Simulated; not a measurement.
# Dy2Ag4, a composed functional: a self-consistent calculation at fixed positions

Program: an electronic-structure code (development build), plane waves with its own PAW datasets. The cell is a known structure type with other elements put in, at an estimated volume. It was generated, and needn't be a real material.

## Input

Lengths are in Å, energies in eV and positions fractional. Keys for the starting density, mixing and convergence are left out.

```yaml
crystal:
  lattice:
    - [-2.40527265, 3.71958333, 4.22147716]
    - [4.81054429, 0.0, 0.0]
    - [2.40527265, 3.71958333, -4.22147716]
  atoms:
    - { symbol: Dy, position: [0.79, 0.54, 0.71] }
    - { symbol: Dy, position: [0.21, 0.46, 0.29] }
    - { symbol: Ag, position: [0.23, 0.17, 0.89] }
    - { symbol: Ag, position: [0.61, 0.17, 0.27] }
    - { symbol: Ag, position: [0.77, 0.83, 0.11] }
    - { symbol: Ag, position: [0.39, 0.83, 0.73] }
kpoints:
  mp_grid: { grid: [3, 4, 3], shift: [0.5, 0.0, 0.5] }
magnetization:
  spin_polarized: false
scf:
  occupations: { method: fermi_dirac }
  lower_state_search: "off"
hamiltonian:
  pseudopotentials: { kind: paw }
  xc: { exchange: rpw86, correlation: lda }
basis:
  ecutwfc: 420
```

## Result

- Free energy: -52250.0035 eV per cell, -8708.3339 eV per atom (its zero depends on the PAW datasets)
- Energy extrapolated to zero smearing: -52249.1775 eV per cell
- Valence electrons: 116
- k-points at the start of the run: 14
- Spin: not polarised

Electrons near each atom are the smooth valence density's integral over a sphere (radii in Å: Dy 1.40, Ag 1.40). The spheres may overlap, only waves up to 11 Å⁻¹ are summed, and the values aren't ionic charges.

| Atom | Electrons |
|---|---|
| Dy 1 | 17.84 |
| Dy 2 | 17.84 |
| Ag 3 | 18.13 |
| Ag 4 | 18.13 |
| Ag 5 | 18.13 |
| Ag 6 | 18.13 |

Long-wave Fourier components of the smooth valence density, as the integral over the cell of the density times exp(-iG·r), in electrons:

| h k l | d, Å | Re | Im |
|---|---|---|---|
| 0 0 1 | 5.582 | 13.2 | 0.00 |
| 1 0 0 | 5.582 | -13.2 | 0.00 |
| 1 0 -1 | 4.221 | -5.90 | 0.00 |
| 0 1 0 | 4.180 | -0.18 | 0.00 |
| 1 -1 -1 | 4.180 | -0.17 | 0.00 |
| 1 0 1 | 3.720 | 13.4 | 0.00 |
| 0 1 -1 | 2.919 | 27.4 | 0.00 |
| 1 1 0 | 2.919 | -27.4 | 0.00 |
| 1 -1 -2 | 2.919 | 27.4 | 0.00 |
| 2 -1 -1 | 2.919 | -27.4 | 0.00 |
| 0 0 2 | 2.791 | -39.9 | 0.00 |
| 2 0 0 | 2.791 | -39.9 | 0.00 |
| 0 1 2 | 2.779 | 40.1 | 0.00 |
| 1 1 1 | 2.779 | 40.1 | 0.00 |

A later search on this cell and these settings reached a state 75 meV per atom lower, so the state above isn't the ground state. Spin polarisation was switched off, and a magnetic state may lie much lower.
